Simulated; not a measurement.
# NaH, PBE: a self-consistent calculation at fixed positions

Program: an electronic-structure code (development build), plane waves with its own PAW datasets. The cell is strained, with displaced atoms. It was generated, and needn't be a real material.

## Input

Lengths are in Å, energies in eV and positions fractional. Keys for the starting density, mixing and convergence are left out.

```yaml
crystal:
  lattice:
    - [-0.017854, 2.474298, 2.525426]
    - [2.508369, 0.019359, 2.488213]
    - [2.520418, 2.449135, 0.00731]
  atoms:
    - { symbol: Na, position: [0.012961, 0.952933, 0.00767] }
    - { symbol: H, position: [0.485072, 0.483724, 0.517211] }
kpoints:
  mp_grid: { grid: [6, 6, 6], shift: [0.0, 0.0, 0.0] }
magnetization:
  spin_polarized: false
scf:
  occupations: { method: fermi_dirac, width: 0.0959 }
  lower_state_search: "off"
hamiltonian:
  pseudopotentials: { kind: paw }
  xc: pbe
basis:
  ecutwfc: 420
```

## Result

- Free energy: -1502.6587 eV per cell, -751.3293 eV per atom (its zero depends on the PAW datasets)
- Energy extrapolated to zero smearing: -1502.6587 eV per cell
- Valence electrons: 10
- k-points at the start of the run: 112
- Spin: not polarised

Electrons near each atom are the smooth valence density's integral over a sphere (radii in Å: Na 1.40, H 0.66). The spheres may overlap, only waves up to 11 Å⁻¹ are summed, and the values aren't ionic charges.

| Atom | Electrons |
|---|---|
| Na 1 | 8.24 |
| H 2 | 0.61 |

Long-wave Fourier components of the smooth valence density, as its integral over the cell times exp(-iG·r), in electrons:

| h k l | d, Å | Re | Im |
|---|---|---|---|
| 1 0 0 | 2.909 | 5.76 | -0.61 |
| 1 1 1 | 2.882 | 5.68 | 1.02 |
| 0 0 1 | 2.869 | 5.75 | -0.23 |
| 0 1 0 | 2.851 | 5.47 | 1.82 |
| 0 1 1 | 2.523 | 6.65 | 1.51 |
| 1 1 0 | 2.503 | 6.65 | 1.44 |
| 1 0 1 | 2.452 | 6.67 | -0.79 |
| 1 0 -1 | 1.788 | 5.19 | -0.09 |
| 2 1 1 | 1.767 | 5.12 | 0.47 |
| 1 2 1 | 1.766 | 4.63 | 2.20 |
| 1 -1 0 | 1.760 | 4.79 | -1.76 |
| 1 1 2 | 1.756 | 5.08 | 0.56 |
| 0 1 -1 | 1.736 | 4.76 | 1.66 |
| 1 -1 -1 | 1.525 | 3.62 | -1.34 |

This state isn't known to be the ground state.
